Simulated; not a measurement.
# Pd4Pb2P4, r2SCAN: a self-consistent calculation at fixed positions

Program: an electronic-structure code (development build), plane waves with its own PAW datasets. The cell is a known structure type with other elements put in, then strained and with its atoms displaced. It was generated, and needn't be a real material.

## Input

Lengths are in Å, energies in eV and positions fractional. Keys for the starting density, mixing and convergence are left out.

```yaml
crystal:
  lattice:
    - [3.172161, 0.140694, -0.038968]
    - [1.338908, -5.721769, 0.075225]
    - [0.135076, 0.186868, -10.745492]
  atoms:
    - { symbol: Pd, position: [0.162454, 0.555052, 0.741176] }
    - { symbol: Pd, position: [0.854925, 0.461888, 0.239474] }
    - { symbol: Pd, position: [0.992768, 0.041517, 0.005641] }
    - { symbol: Pd, position: [0.071908, 0.020015, 0.507981] }
    - { symbol: Pb, position: [0.37816, 0.083415, 0.777345] }
    - { symbol: Pb, position: [0.446993, 0.954714, 0.252946] }
    - { symbol: P, position: [0.231653, 0.594413, 0.967371] }
    - { symbol: P, position: [0.807303, 0.431045, 0.461084] }
    - { symbol: P, position: [0.877824, 0.379564, 0.022466] }
    - { symbol: P, position: [0.140364, 0.613464, 0.509761] }
kpoints:
  mp_grid: { grid: [6, 3, 2], shift: [0.5, 0.5, 0.0] }
magnetization:
  spin_polarized: false
scf:
  occupations: { method: fermi_dirac, width: 0.043 }
  lower_state_search: "off"
hamiltonian:
  pseudopotentials: { kind: paw }
  xc: r2scan
basis:
  ecutwfc: 500
```

## Result

- Free energy: -54819.3207 eV per cell, -5481.9321 eV per atom (its zero depends on the PAW datasets)
- Energy extrapolated to zero smearing: -54819.3089 eV per cell
- Valence electrons: 120
- k-points at the start of the run: 18
- Spin: not polarised

Electrons near each atom are the smooth valence density's integral over a sphere (radii in Å: Pd 1.40, Pb 1.40, P 1.39). The spheres may overlap, only waves up to 11 Å⁻¹ are summed, and the values aren't ionic charges.

| Atom | Electrons |
|---|---|
| Pd 1 | 17.24 |
| Pd 2 | 17.31 |
| Pd 3 | 17.69 |
| Pd 4 | 17.27 |
| Pb 5 | 12.00 |
| Pb 6 | 11.95 |
| P 7 | 5.02 |
| P 8 | 5.50 |
| P 9 | 5.97 |
| P 10 | 5.49 |

Long-wave Fourier components of the smooth valence density, as its integral over the cell times exp(-iG·r), in electrons:

| h k l | d, Å | Re | Im |
|---|---|---|---|
| 0 0 1 | 10.739 | 2.19 | -0.46 |
| 0 1 0 | 5.773 | 9.50 | -6.61 |
| 0 0 2 | 5.369 | -8.03 | -0.59 |
| 0 1 -1 | 5.154 | 2.82 | -4.81 |
| 0 1 1 | 5.018 | -0.51 | -4.97 |
| 0 1 -2 | 3.996 | 27.8 | -7.36 |
| 0 1 2 | 3.870 | 29.2 | -1.82 |
| 0 0 3 | 3.580 | -4.23 | 0.82 |
| 1 0 0 | 3.120 | 27.1 | -13.6 |
| 0 1 -3 | 3.087 | -1.83 | -1.73 |
| 1 0 1 | 3.021 | 23.4 | 5.72 |
| 0 1 3 | 2.999 | -3.04 | 2.97 |
| 1 1 0 | 2.985 | 1.55 | -14.4 |
| 1 0 -1 | 2.971 | -22.8 | 4.55 |

This state isn't known to be the ground state.
